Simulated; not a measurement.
# Al8Sr2, a composed functional: a self-consistent calculation at fixed positions

Program: an electronic-structure code (development build), plane waves with its own PAW datasets. The cell is disordered. It was generated, and needn't be a real material.

## Input

Lengths are in Å, energies in eV and positions fractional. Keys for the starting density, mixing and convergence are left out.

```yaml
crystal:
  lattice:
    - [6.272472, 0.585021, 0.686741]
    - [1.356284, 6.596431, -0.330619]
    - [0.294734, -0.536309, 6.456569]
  atoms:
    - { symbol: Al, position: [0.743483, 0.808295, 0.050592] }
    - { symbol: Al, position: [0.991342, 0.400242, 0.892702] }
    - { symbol: Al, position: [0.336223, 0.782335, 0.970343] }
    - { symbol: Al, position: [0.047815, 0.509478, 0.352304] }
    - { symbol: Al, position: [0.004195, 0.133763, 0.183745] }
    - { symbol: Al, position: [0.33376, 0.475329, 0.636022] }
    - { symbol: Al, position: [0.631574, 0.700239, 0.594697] }
    - { symbol: Al, position: [0.470854, 0.063585, 0.439788] }
    - { symbol: Sr, position: [0.526178, 0.300545, 0.037574] }
    - { symbol: Sr, position: [0.024928, 0.949187, 0.631366] }
kpoints:
  mp_grid: { grid: [3, 3, 3], shift: [0.0, 0.0, 0.0] }
magnetization:
  spin_polarized: false
scf:
  occupations: { method: fermi_dirac, width: 0.0819 }
  lower_state_search: "off"
hamiltonian:
  pseudopotentials: { kind: paw }
  xc: { exchange: { pbe: 0.8, slater: 0.2 }, correlation: lyp }
basis:
  ecutwfc: 420
```

## Result

- Free energy: -11273.4437 eV per cell, -1127.3444 eV per atom (its zero depends on the PAW datasets)
- Energy extrapolated to zero smearing: -11273.3873 eV per cell
- Valence electrons: 44
- k-points at the start of the run: 14
- Spin: not polarised

Electrons near each atom are the smooth valence density's integral over a sphere (radii in Å: Al 1.40, Sr 1.40). The spheres may overlap, only waves up to 11 Å⁻¹ are summed, and the values aren't ionic charges.

| Atom | Electrons |
|---|---|
| Al 1 | 1.90 |
| Al 2 | 1.96 |
| Al 3 | 1.95 |
| Al 4 | 1.93 |
| Al 5 | 1.94 |
| Al 6 | 2.04 |
| Al 7 | 1.93 |
| Al 8 | 1.89 |
| Sr 9 | 8.09 |
| Sr 10 | 8.08 |

Long-wave Fourier components of the smooth valence density, as its integral over the cell times exp(-iG·r), in electrons:

| h k l | d, Å | Re | Im |
|---|---|---|---|
| 0 1 0 | 6.370 | 3.07 | -2.88 |
| 0 0 1 | 6.323 | 2.61 | 3.45 |
| 1 0 0 | 5.967 | 0.50 | -0.86 |
| 1 1 0 | 5.229 | 6.35 | 5.66 |
| 0 1 -1 | 4.927 | -0.88 | -9.52 |
| 1 0 1 | 4.817 | -6.63 | 6.80 |
| 0 1 1 | 4.148 | -8.68 | -3.56 |
| 1 1 1 | 4.080 | 0.68 | 7.20 |
| 1 0 -1 | 3.981 | -9.02 | -1.83 |
| 1 1 -1 | 3.981 | -0.62 | -1.49 |
| 1 -1 0 | 3.810 | 5.60 | -5.30 |
| 1 -1 1 | 3.641 | -2.55 | 1.28 |
| 1 2 0 | 3.256 | 8.75 | -2.24 |
| 0 2 0 | 3.185 | 0.25 | 5.84 |

This state isn't known to be the ground state.
